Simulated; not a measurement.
# W2Se4, PBE: a self-consistent calculation at fixed positions

Program: an electronic-structure code (development build), plane waves with its own PAW datasets. The cell is strained, with displaced atoms. It was generated, and needn't be a real material.

## Input

Lengths are in Å, energies in eV and positions fractional. Keys for the starting density, mixing and convergence are left out.

```yaml
crystal:
  lattice:
    - [1.53339, 2.776478, 0.029388]
    - [-1.604202, 2.817362, 0.024472]
    - [0.01938, 0.122591, 12.835806]
  atoms:
    - { symbol: W, position: [0.277383, 0.367898, 0.247972], spin: 1, spin_axis: [0.48343, 0.87533, 0.00927] }
    - { symbol: W, position: [0.647734, 0.692813, 0.746943], spin: 1, spin_axis: [0.48343, 0.87533, 0.00927] }
    - { symbol: Se, position: [0.315555, 0.377093, 0.628283] }
    - { symbol: Se, position: [0.683068, 0.670654, 0.124111] }
    - { symbol: Se, position: [0.315646, 0.339154, 0.884646] }
    - { symbol: Se, position: [0.653863, 0.650657, 0.373694] }
kpoints:
  mp_grid: { grid: [7, 6, 2], shift: [0.0, 0.0, 0.0] }
magnetization:
  noncollinear: true
  spin_orbit: false
scf:
  occupations: { method: fermi_dirac }
hamiltonian:
  pseudopotentials: { kind: paw }
  xc: pbe
basis:
  ecutwfc: 420
```

## Result

The moments were held by a constraint that the input above leaves out: spin_locking {"lock_directions": true}.

- Free energy: -42647.6273 eV per cell, -7107.9379 eV per atom (its zero depends on the PAW datasets)
- Energy extrapolated to zero smearing: -42647.6269 eV per cell
- Valence electrons: 92
- k-points at the start of the run: 44
- Spin: spinor wavefunctions, with every site's spin moment under 0.01 μB

Electrons near each atom are the smooth valence density's integral over a sphere (radii in Å: W 1.40, Se 1.40). The spheres may overlap, only waves up to 11 Å⁻¹ are summed, and the values aren't ionic charges.

| Atom | Electrons |
|---|---|
| W 1 | 12.98 |
| W 2 | 12.84 |
| Se 3 | 15.57 |
| Se 4 | 15.50 |
| Se 5 | 15.22 |
| Se 6 | 15.45 |

Long-wave Fourier components of the smooth valence density, as its integral over the cell times exp(-iG·r), in electrons:

| h k l | d, Å | Re | Im |
|---|---|---|---|
| 0 0 1 | 12.834 | 0.94 | -0.49 |
| 0 0 2 | 6.417 | -22.8 | -0.86 |
| 0 0 3 | 4.278 | 2.92 | 1.02 |
| 0 0 4 | 3.208 | -29.1 | 4.03 |
| 1 1 0 | 2.796 | -27.2 | -0.09 |
| 0 1 0 | 2.766 | -30.7 | 2.83 |
| 1 1 1 | 2.743 | -18.2 | 1.72 |
| 1 1 -1 | 2.721 | 10.6 | -0.06 |
| 0 1 1 | 2.708 | 13.8 | -0.20 |
| 1 0 0 | 2.706 | -23.1 | -2.17 |
| 0 1 -1 | 2.701 | -10.4 | -2.06 |
| 1 0 1 | 2.655 | 14.6 | -1.28 |
| 1 0 -1 | 2.641 | -12.8 | 1.37 |
| 1 1 2 | 2.581 | 8.90 | 1.84 |
